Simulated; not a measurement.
# CuO4Pr2, r2SCAN: a self-consistent calculation at fixed positions

Program: an electronic-structure code (development build), plane waves with its own PAW datasets. The cell matches entry 1539848 of the Crystallography Open Database, at 1.022 times its volume per atom.

## Input

Lengths are in Å, energies in eV and positions fractional. Keys for the starting density, mixing and convergence are left out.

```yaml
crystal:
  lattice:
    - [0.0, 3.990327, 0.0]
    - [3.990327, 0.0, 0.0]
    - [1.995164, 1.995164, -6.15144]
  atoms:
    - { symbol: Cu, position: [0.0, 0.0, 0.0] }
    - { symbol: O, position: [0.5, 0.0, 0.0] }
    - { symbol: O, position: [0.0, 0.5, 0.0] }
    - { symbol: O, position: [0.75, 0.25, 0.5] }
    - { symbol: O, position: [0.25, 0.75, 0.5] }
    - { symbol: Pr, position: [0.3512, 0.3512, 0.2976] }
    - { symbol: Pr, position: [0.6488, 0.6488, 0.7024] }
kpoints:
  mp_grid: { grid: [5, 5, 3], shift: [0.0, 0.0, 0.0] }
magnetization:
  spin_polarized: false
scf:
  occupations: { method: methfessel_paxton, width: 0.0141 }
  lower_state_search: standard
hamiltonian:
  pseudopotentials: { kind: paw }
  xc: r2scan
basis:
  ecutwfc: 500
```

## Result

- Free energy: -22809.9237 eV per cell, -3258.5605 eV per atom (its zero depends on the PAW datasets)
- Energy extrapolated to zero smearing: -22809.9236 eV per cell
- Valence electrons: 69
- k-points at the start of the run: 24
- Spin: not polarised

Electrons near each atom are the smooth valence density's integral over a sphere (radii in Å: Cu 1.40, O 0.95, Pr 1.40). The spheres may overlap, only waves up to 11 Å⁻¹ are summed, and the values aren't ionic charges.

| Atom | Electrons |
|---|---|
| Cu 1 | 18.91 |
| O 2 | 5.66 |
| O 3 | 5.66 |
| O 4 | 5.73 |
| O 5 | 5.73 |
| Pr 6 | 10.36 |
| Pr 7 | 10.36 |

Long-wave Fourier components of the smooth valence density, as its integral over the cell times exp(-iG·r), in electrons:

| h k l | d, Å | Re | Im |
|---|---|---|---|
| 0 0 1 | 6.151 | 11.6 | 0.00 |
| 0 1 1 | 3.796 | 7.10 | 0.00 |
| 1 0 0 | 3.796 | 7.10 | 0.00 |
| 1 0 1 | 3.796 | 7.10 | 0.00 |
| 0 1 0 | 3.796 | 7.10 | 0.00 |
| 0 0 2 | 3.076 | 23.6 | 0.00 |
| 0 1 2 | 2.860 | 24.0 | 0.00 |
| 0 1 -1 | 2.860 | 24.0 | 0.00 |
| 1 0 2 | 2.860 | 24.0 | 0.00 |
| 1 0 -1 | 2.860 | 24.0 | 0.00 |
| 1 1 1 | 2.822 | 6.85 | 0.00 |
| 1 -1 0 | 2.822 | 6.85 | 0.00 |
| 1 1 2 | 2.565 | 11.0 | 0.00 |
| 1 -1 -1 | 2.565 | 11.0 | 0.00 |

This state isn't known to be the ground state.
